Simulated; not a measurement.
# I2Pr2O2, r2SCAN +U: a self-consistent calculation at fixed positions

Program: an electronic-structure code (development build), plane waves with its own PAW datasets. The cell is a known structure type with other elements put in, at an estimated volume. It was generated, and needn't be a real material.

## Input

Lengths are in Å, energies in eV and positions fractional. Keys for the starting density, mixing and convergence are left out.

```yaml
crystal:
  lattice:
    - [4.104655, 0.0, 0.0]
    - [0.0, 4.104655, 0.0]
    - [0.0, 0.0, 9.41891]
  atoms:
    - { symbol: I, position: [0.25, 0.25, 0.649] }
    - { symbol: I, position: [0.75, 0.75, 0.351] }
    - { symbol: Pr, position: [0.25, 0.25, 0.206], spin: 2.0 }
    - { symbol: Pr, position: [0.75, 0.75, 0.794], spin: 2.0 }
    - { symbol: O, position: [0.75, 0.25, 0.0] }
    - { symbol: O, position: [0.25, 0.75, 0.0] }
kpoints:
  mp_grid: { grid: [5, 5, 2], shift: [0.0, 0.0, 0.5] }
magnetization:
  spin_polarized: true
scf:
  occupations: { method: fermi_dirac }
hamiltonian:
  pseudopotentials: { kind: paw }
  xc: r2scan
  hubbard:
    projectors: all-electron-ortho-atomic
    sites: [{ species: Pr, l: f, u_eff: 2.66 }]
    double_counting: amf
basis:
  ecutwfc: 500
```

## Result

- Free energy: -30099.9560 eV per cell, -5016.6593 eV per atom (its zero depends on the PAW datasets)
- Energy extrapolated to zero smearing: -30099.8883 eV per cell
- Valence electrons: 72
- k-points at the start of the run: 6
- Spin: collinear
- Total spin moment of the cell: about 4.0 μB

Electrons near each atom are the smooth valence density's integral over a sphere (radii in Å: I 1.40, Pr 1.40, O 0.95). The spheres may overlap, only waves up to 11 Å⁻¹ are summed, and the values aren't ionic charges. The spin moments are the program's own, from other spheres that don't overlap.

| Atom | Electrons | Spin moment, μB |
|---|---|---|
| I 1 | 15.24 | -0.01 |
| I 2 | 15.24 | -0.01 |
| Pr 3 | 10.31 | 2.35 |
| Pr 4 | 10.31 | 2.35 |
| O 5 | 5.41 | -0.54 |
| O 6 | 5.41 | -0.54 |

Long-wave Fourier components of the smooth valence density, as its integral over the cell times exp(-iG·r), in electrons:

| h k l | d, Å | Re | Im |
|---|---|---|---|
| 0 0 1 | 9.419 | -0.60 | 0.00 |
| 0 0 2 | 4.710 | -11.8 | 0.00 |
| 0 1 1 | 3.763 | 5.25 | 0.00 |
| 0 1 -1 | 3.763 | -5.25 | 0.00 |
| 1 0 1 | 3.763 | 5.25 | 0.00 |
| 1 0 -1 | 3.763 | -5.25 | 0.00 |
| 0 0 3 | 3.140 | 20.5 | 0.00 |
| 0 1 2 | 3.094 | -26.0 | 0.00 |
| 0 1 -2 | 3.094 | 26.0 | 0.00 |
| 1 0 2 | 3.094 | -26.0 | 0.00 |
| 1 0 -2 | 3.094 | 26.0 | 0.00 |
| 1 1 0 | 2.902 | -21.8 | 0.00 |
| 1 -1 0 | 2.902 | 21.8 | 0.00 |
| 1 1 1 | 2.774 | 16.9 | 0.00 |

This state isn't known to be the ground state. An open f shell has many self-consistent states, and a run often ends in a higher one.
